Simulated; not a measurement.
# Pb6P3, r2SCANh: a self-consistent calculation at fixed positions

Program: an electronic-structure code (development build), plane waves with its own PAW datasets. The cell is a known structure type with other elements put in, at an estimated volume. It was generated, and needn't be a real material.

## Input

Lengths are in Å, energies in eV and positions fractional. Keys for the starting density, mixing and convergence are left out.

```yaml
crystal:
  lattice:
    - [7.506557, 0.0, 0.0]
    - [-3.753278, 6.500873, 0.0]
    - [0.0, 0.0, 4.266716]
  atoms:
    - { symbol: Pb, position: [0.74, 0.0, 0.0] }
    - { symbol: Pb, position: [0.0, 0.74, 0.0] }
    - { symbol: Pb, position: [0.26, 0.26, 0.0] }
    - { symbol: P, position: [0.3333, 0.6667, 0.125] }
    - { symbol: P, position: [0.6667, 0.3333, 0.875] }
    - { symbol: Pb, position: [0.4, 0.0, 0.5] }
    - { symbol: Pb, position: [0.0, 0.4, 0.5] }
    - { symbol: Pb, position: [0.6, 0.6, 0.5] }
    - { symbol: P, position: [0.0, 0.0, 0.5] }
kpoints:
  mp_grid: { grid: [2, 2, 3], shift: [0, 0, 0] }
magnetization:
  spin_polarized: false
scf:
  occupations: { method: fermi_dirac }
hamiltonian:
  pseudopotentials: { kind: paw }
  xc: r2scanh
basis:
  ecutwfc: 500
```

## Result

The hybrid ran on the mesh above. Its free energy and density were then corrected to a 3×3×4 mesh, by adding the change that an r2SCAN run showed between the two meshes.

- Free energy: -73792.4614 eV per cell, -8199.1624 eV per atom (its zero depends on the PAW datasets)
- Valence electrons: 99
- k-points at the start of the run: 6
- Spin: not polarised

Electrons near each atom are the smooth valence density's integral over a sphere (radii in Å: Pb 1.40, P 1.39). The spheres may overlap, only waves up to 11 Å⁻¹ are summed, and the values aren't ionic charges.

| Atom | Electrons |
|---|---|
| Pb 1 | 12.09 |
| Pb 2 | 12.09 |
| Pb 3 | 12.09 |
| P 4 | 4.43 |
| P 5 | 4.43 |
| Pb 6 | 12.03 |
| Pb 7 | 12.03 |
| Pb 8 | 12.03 |
| P 9 | 4.44 |

Long-wave Fourier components of the smooth valence density, as its integral over the cell times exp(-iG·r), in electrons:

| h k l | d, Å | Re | Im |
|---|---|---|---|
| 0 1 0 | 6.501 | 3.06 | 0.00 |
| 1 0 0 | 6.501 | 3.06 | 0.00 |
| 1 -1 0 | 6.501 | 3.05 | 0.00 |
| 0 0 1 | 4.267 | 1.27 | 0.00 |
| 1 1 0 | 3.753 | -14.2 | -0.01 |
| 1 -2 0 | 3.753 | -14.2 | -0.01 |
| 2 -1 0 | 3.753 | -14.2 | 0.01 |
| 0 1 1 | 3.567 | 11.9 | 0.00 |
| 0 1 -1 | 3.567 | 5.90 | 0.00 |
| 1 0 1 | 3.567 | 5.90 | 0.00 |
| 1 0 -1 | 3.567 | 11.9 | 0.00 |
| 1 -1 1 | 3.567 | 11.9 | 0.00 |
| 1 -1 -1 | 3.567 | 5.90 | 0.00 |
| 0 2 0 | 3.250 | 5.06 | 0.00 |

This state isn't known to be the ground state.
